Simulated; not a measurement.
# KCrF6Au2, a composed functional: a self-consistent calculation at fixed positions

Program: an electronic-structure code (development build), plane waves with its own PAW datasets. The cell is a known structure type with other elements put in, at an estimated volume. It was generated, and needn't be a real material.

## Input

Lengths are in Å, energies in eV and positions fractional. Keys for the starting density, mixing and convergence are left out.

```yaml
crystal:
  lattice:
    - [0.0, 4.097167, 4.097167]
    - [4.097167, 0.0, 4.097167]
    - [4.097167, 4.097167, 0.0]
  atoms:
    - { symbol: K, position: [0.5, 0.5, 0.5] }
    - { symbol: Cr, position: [0.0, 0.0, 0.0] }
    - { symbol: F, position: [0.785, 0.215, 0.215] }
    - { symbol: F, position: [0.215, 0.785, 0.215] }
    - { symbol: F, position: [0.215, 0.785, 0.785] }
    - { symbol: F, position: [0.785, 0.215, 0.785] }
    - { symbol: F, position: [0.215, 0.215, 0.785] }
    - { symbol: F, position: [0.785, 0.785, 0.215] }
    - { symbol: Au, position: [0.25, 0.25, 0.25] }
    - { symbol: Au, position: [0.75, 0.75, 0.75] }
kpoints:
  mp_grid: { grid: [4, 4, 4], shift: [0.0, 0.0, 0.0] }
magnetization:
  spin_polarized: false
scf:
  occupations: { method: fermi_dirac }
  lower_state_search: "off"
hamiltonian:
  pseudopotentials: { kind: paw }
  xc: { exchange: { b88: 0.55, pbe: 0.45 }, correlation: pbe }
basis:
  ecutwfc: 420
```

## Result

- Free energy: -36117.4996 eV per cell, -3611.7500 eV per atom (its zero depends on the PAW datasets)
- Energy extrapolated to zero smearing: -36117.3508 eV per cell
- Valence electrons: 103
- k-points at the start of the run: 8
- Spin: not polarised

Electrons near each atom are the smooth valence density's integral over a sphere (radii in Å: K 1.40, Cr 1.40, F 0.96, Au 1.40). The spheres may overlap, only waves up to 11 Å⁻¹ are summed, and the values aren't ionic charges.

| Atom | Electrons |
|---|---|
| K 1 | 8.08 |
| Cr 2 | 16.46 |
| F 3 | 6.74 |
| F 4 | 6.74 |
| F 5 | 6.74 |
| F 6 | 6.74 |
| F 7 | 6.74 |
| F 8 | 6.74 |
| Au 9 | 17.52 |
| Au 10 | 17.52 |

Long-wave Fourier components of the smooth valence density, as its integral over the cell times exp(-iG·r), in electrons:

| h k l | d, Å | Re | Im |
|---|---|---|---|
| 0 0 1 | 4.731 | 12.8 | 0.00 |
| 0 1 0 | 4.731 | 12.8 | 0.00 |
| 1 0 0 | 4.731 | 12.8 | 0.00 |
| 1 1 1 | 4.731 | 12.8 | 0.00 |
| 0 1 1 | 4.097 | 1.65 | 0.00 |
| 1 0 1 | 4.097 | 1.65 | 0.00 |
| 1 1 0 | 4.097 | 1.65 | 0.00 |
| 0 1 -1 | 2.897 | 28.1 | 0.00 |
| 1 0 -1 | 2.897 | 28.1 | 0.00 |
| 1 1 2 | 2.897 | 28.1 | 0.00 |
| 1 -1 0 | 2.897 | 28.1 | 0.00 |
| 1 2 1 | 2.897 | 28.1 | 0.00 |
| 2 1 1 | 2.897 | 28.1 | 0.00 |
| 0 1 2 | 2.471 | 2.17 | 0.00 |

This state isn't known to be the ground state.
